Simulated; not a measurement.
# Co5Tb, PBE: a self-consistent calculation at fixed positions

Program: an electronic-structure code (development build), plane waves with its own PAW datasets. The cell is a known structure type with other elements put in, then strained and with its atoms displaced. It was generated, and needn't be a real material.

## Input

Lengths are in Å, energies in eV and positions fractional. Keys for the starting density, mixing and convergence are left out.

```yaml
crystal:
  lattice:
    - [2.479184, 4.326287, 0.003099]
    - [-2.489844, 4.332441, -0.026067]
    - [0.023176, -0.010538, 3.920679]
  atoms:
    - { symbol: Co, position: [0.342326, 0.330367, 0.996729] }
    - { symbol: Co, position: [0.668647, 0.668272, 0.004872] }
    - { symbol: Co, position: [0.501425, 0.50273, 0.494032] }
    - { symbol: Co, position: [0.493024, 0.999967, 0.502984] }
    - { symbol: Co, position: [0.002173, 0.511047, 0.498321] }
    - { symbol: Tb, position: [0.998279, 0.998077, 0.99724] }
kpoints:
  mp_grid: { grid: [4, 4, 5], shift: [0.0, 0.0, 0.0] }
magnetization:
  spin_polarized: false
scf:
  occupations: { method: fermi_dirac }
  lower_state_search: "off"
hamiltonian:
  pseudopotentials: { kind: paw }
  xc: pbe
basis:
  ecutwfc: 420
```

## Result

- Free energy: -35569.1797 eV per cell, -5928.1966 eV per atom (its zero depends on the PAW datasets)
- Energy extrapolated to zero smearing: -35568.6169 eV per cell
- Valence electrons: 104
- k-points at the start of the run: 42
- Spin: not polarised

Electrons near each atom are the smooth valence density's integral over a sphere (radii in Å: Co 1.39, Tb 1.40). The spheres may overlap, only waves up to 11 Å⁻¹ are summed, and the values aren't ionic charges.

| Atom | Electrons |
|---|---|
| Co 1 | 16.85 |
| Co 2 | 16.86 |
| Co 3 | 16.88 |
| Co 4 | 16.89 |
| Co 5 | 16.88 |
| Tb 6 | 16.94 |

Long-wave Fourier components of the smooth valence density, as its integral over the cell times exp(-iG·r), in electrons:

| h k l | d, Å | Re | Im |
|---|---|---|---|
| 1 1 0 | 4.329 | -14.3 | 0.96 |
| 0 1 0 | 4.314 | -14.2 | 1.38 |
| 1 0 0 | 4.305 | -15.1 | -0.03 |
| 0 0 1 | 3.920 | -0.22 | -0.32 |
| 0 1 -1 | 2.920 | 11.1 | -2.09 |
| 1 1 -1 | 2.914 | 12.0 | 0.77 |
| 1 0 1 | 2.910 | 11.4 | 1.51 |
| 1 1 1 | 2.898 | 10.9 | 0.18 |
| 1 0 -1 | 2.888 | 10.2 | 0.82 |
| 0 1 1 | 2.883 | 12.1 | 0.10 |
| 1 2 0 | 2.498 | 21.0 | -1.96 |
| 2 1 0 | 2.493 | 21.0 | 1.34 |
| 1 -1 0 | 2.484 | 21.0 | -1.90 |
| 2 2 0 | 2.165 | 28.3 | -0.30 |

This state isn't known to be the ground state.
